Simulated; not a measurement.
# LiP, a composed functional: a self-consistent calculation at fixed positions

Program: an electronic-structure code (development build), plane waves with its own PAW datasets. The cell is a known structure type with other elements put in, then strained and with its atoms displaced. It was generated, and needn't be a real material.

## Input

Lengths are in Å, energies in eV and positions fractional. Keys for the starting density, mixing and convergence are left out.

```yaml
crystal:
  lattice:
    - [0.037433, 2.40113, 2.385414]
    - [2.385228, 0.01452, 2.408327]
    - [2.381345, 2.420159, 0.018403]
  atoms:
    - { symbol: Li, position: [0.949693, 0.974127, 0.035741] }
    - { symbol: P, position: [0.496155, 0.537813, 0.437885] }
kpoints:
  mp_grid: { grid: [7, 6, 6], shift: [0.5, 0.0, 0.0] }
magnetization:
  spin_polarized: false
scf:
  occupations: { method: fermi_dirac }
  lower_state_search: "off"
hamiltonian:
  pseudopotentials: { kind: paw }
  xc:
    exchange: { pbe: { weight: 1.0, kappa: 0.871, mu: 0.2263 } }
    correlation: pbe
basis:
  ecutwfc: 420
```

## Result

- Free energy: -961.5538 eV per cell, -480.7769 eV per atom (its zero depends on the PAW datasets)
- Energy extrapolated to zero smearing: -961.5285 eV per cell
- Valence electrons: 8
- k-points at the start of the run: 128
- Spin: not polarised

Electrons near each atom are the smooth valence density's integral over a sphere (radii in Å: Li 1.40, P 1.39). The spheres may overlap, only waves up to 11 Å⁻¹ are summed, and the values aren't ionic charges.

| Atom | Electrons |
|---|---|
| Li 1 | 3.55 |
| P 2 | 4.24 |

Long-wave Fourier components of the smooth valence density, as its integral over the cell times exp(-iG·r), in electrons:

| h k l | d, Å | Re | Im |
|---|---|---|---|
| 1 1 1 | 2.781 | 0.34 | 0.21 |
| 0 1 0 | 2.759 | 0.41 | 0.64 |
| 0 0 1 | 2.752 | 0.46 | -0.97 |
| 1 0 0 | 2.723 | 0.34 | 0.54 |
| 1 0 1 | 2.403 | 2.43 | 0.50 |
| 1 1 0 | 2.387 | 2.25 | 0.57 |
| 0 1 1 | 2.364 | 2.42 | 0.02 |
| 1 1 2 | 1.697 | 1.32 | 0.04 |
| 0 1 -1 | 1.696 | 1.22 | 0.50 |
| 1 2 1 | 1.695 | 1.18 | 0.53 |
| 2 1 1 | 1.692 | 1.09 | 0.70 |
| 1 -1 0 | 1.674 | 1.28 | 0.20 |
| 1 0 -1 | 1.665 | 1.10 | 0.68 |
| 2 1 2 | 1.453 | 1.27 | 0.52 |

This state isn't known to be the ground state.
